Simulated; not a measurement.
# As2Sc2Be2, PBE: a self-consistent calculation at fixed positions

Program: an electronic-structure code (development build), plane waves with its own PAW datasets. The cell is a known structure type with other elements put in, at an estimated volume. It was generated, and needn't be a real material.

## Input

Lengths are in Å, energies in eV and positions fractional. Keys for the starting density, mixing and convergence are left out.

```yaml
crystal:
  lattice:
    - [4.016217, 0.0, 0.0]
    - [0.0, 4.016217, 0.0]
    - [0.0, 0.0, 6.662271]
  atoms:
    - { symbol: As, position: [0.0, 0.5, 0.7783] }
    - { symbol: As, position: [0.5, 0.0, 0.2217] }
    - { symbol: Sc, position: [0.0, 0.5, 0.353] }
    - { symbol: Sc, position: [0.5, 0.0, 0.647] }
    - { symbol: Be, position: [0.0, 0.0, 0.0] }
    - { symbol: Be, position: [0.5, 0.5, 0.0] }
kpoints:
  mp_grid: { grid: [5, 5, 3], shift: [0.0, 0.0, 0.5] }
magnetization:
  spin_polarized: false
scf:
  occupations: { method: fermi_dirac, width: 0.1286 }
  lower_state_search: "off"
hamiltonian:
  pseudopotentials: { kind: paw }
  xc: pbe
basis:
  ecutwfc: 420
```

## Result

- Free energy: -14171.9543 eV per cell, -2361.9924 eV per atom (its zero depends on the PAW datasets)
- Energy extrapolated to zero smearing: -14171.8760 eV per cell
- Valence electrons: 56
- k-points at the start of the run: 12
- Spin: not polarised

Electrons near each atom are the smooth valence density's integral over a sphere (radii in Å: As 1.40, Sc 1.40, Be 1.31). The spheres may overlap, only waves up to 11 Å⁻¹ are summed, and the values aren't ionic charges.

| Atom | Electrons |
|---|---|
| As 1 | 14.15 |
| As 2 | 14.15 |
| Sc 3 | 9.45 |
| Sc 4 | 9.45 |
| Be 5 | 1.70 |
| Be 6 | 1.70 |

Long-wave Fourier components of the smooth valence density, as its integral over the cell times exp(-iG·r), in electrons:

| h k l | d, Å | Re | Im |
|---|---|---|---|
| 0 0 1 | 6.662 | -3.71 | 0.00 |
| 0 1 1 | 3.440 | 0.00 | -10.3 |
| 0 1 -1 | 3.440 | 0.00 | 10.3 |
| 1 0 1 | 3.440 | 0.00 | 10.3 |
| 1 0 -1 | 3.440 | 0.00 | -10.3 |
| 0 0 2 | 3.331 | -22.3 | 0.00 |
| 1 1 0 | 2.840 | -30.5 | 0.00 |
| 1 -1 0 | 2.840 | -30.5 | 0.00 |
| 1 1 1 | 2.612 | 4.04 | 0.00 |
| 1 1 -1 | 2.612 | 4.04 | 0.00 |
| 1 -1 1 | 2.612 | 4.04 | 0.00 |
| 1 -1 -1 | 2.612 | 4.04 | 0.00 |
| 0 1 2 | 2.564 | 0.00 | -16.7 |
| 0 1 -2 | 2.564 | 0.00 | 16.7 |

This state isn't known to be the ground state.
